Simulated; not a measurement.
# Cs3GaF6, a composed functional: a self-consistent calculation at fixed positions

Program: an electronic-structure code (development build), plane waves with its own PAW datasets. The cell matches entry 7713196 of the Crystallography Open Database, at 1.009 times its volume per atom.

## Input

Lengths are in Å, energies in eV and positions fractional. Keys for the starting density, mixing and convergence are left out.

```yaml
crystal:
  lattice:
    - [0.0, 4.737346, 4.737346]
    - [4.737346, 0.0, 4.737346]
    - [4.737346, 4.737346, 0.0]
  atoms:
    - { symbol: Cs, position: [0.75, 0.75, 0.75] }
    - { symbol: Cs, position: [0.25, 0.25, 0.25] }
    - { symbol: Cs, position: [0.0, 0.0, 0.0] }
    - { symbol: Ga, position: [0.5, 0.5, 0.5] }
    - { symbol: F, position: [0.2965, 0.7035, 0.7035] }
    - { symbol: F, position: [0.7035, 0.2965, 0.7035] }
    - { symbol: F, position: [0.7035, 0.2965, 0.2965] }
    - { symbol: F, position: [0.2965, 0.7035, 0.2965] }
    - { symbol: F, position: [0.7035, 0.7035, 0.2965] }
    - { symbol: F, position: [0.2965, 0.2965, 0.7035] }
kpoints:
  mp_grid: { grid: [2, 2, 2], shift: [0, 0, 0] }
magnetization:
  spin_polarized: false
scf:
  occupations: { method: methfessel_paxton, width: 0.0391 }
hamiltonian:
  pseudopotentials: { kind: paw }
  xc:
    exchange: pbe
    correlation: pbe
    exx: { coeff: 0.328, omega: 0.229 }
basis:
  ecutwfc: 420
```

## Result

The hybrid ran on the mesh above. Its free energy and density were then corrected to a 4×4×4 mesh, by adding the change that a PBE run showed between the two meshes.

- Free energy: -25675.4908 eV per cell, -2567.5491 eV per atom (its zero depends on the PAW datasets)
- Valence electrons: 82
- k-points at the start of the run: 3
- Spin: not polarised

Electrons near each atom are the smooth valence density's integral over a sphere (radii in Å: Cs 1.40, Ga 1.40, F 0.96). The spheres may overlap, only waves up to 11 Å⁻¹ are summed, and the values aren't ionic charges.

| Atom | Electrons |
|---|---|
| Cs 1 | 6.70 |
| Cs 2 | 6.70 |
| Cs 3 | 6.71 |
| Ga 4 | 12.93 |
| F 5 | 6.76 |
| F 6 | 6.76 |
| F 7 | 6.76 |
| F 8 | 6.76 |
| F 9 | 6.76 |
| F 10 | 6.76 |

Long-wave Fourier components of the smooth valence density, as its integral over the cell times exp(-iG·r), in electrons:

| h k l | d, Å | Re | Im |
|---|---|---|---|
| 0 0 1 | 5.470 | -16.4 | 0.00 |
| 0 1 0 | 5.470 | -16.4 | 0.00 |
| 1 0 0 | 5.470 | -16.4 | 0.00 |
| 1 1 1 | 5.470 | -16.4 | 0.00 |
| 0 1 1 | 4.737 | 20.4 | 0.00 |
| 1 0 1 | 4.737 | 20.4 | 0.00 |
| 1 1 0 | 4.737 | 20.4 | 0.00 |
| 0 1 -1 | 3.350 | 12.5 | 0.00 |
| 1 0 -1 | 3.350 | 12.5 | 0.00 |
| 1 1 2 | 3.350 | 12.5 | 0.00 |
| 1 2 1 | 3.350 | 12.5 | 0.00 |
| 1 -1 0 | 3.350 | 12.5 | 0.00 |
| 2 1 1 | 3.350 | 12.5 | 0.00 |
| 0 1 2 | 2.857 | -3.86 | 0.00 |

This state isn't known to be the ground state.
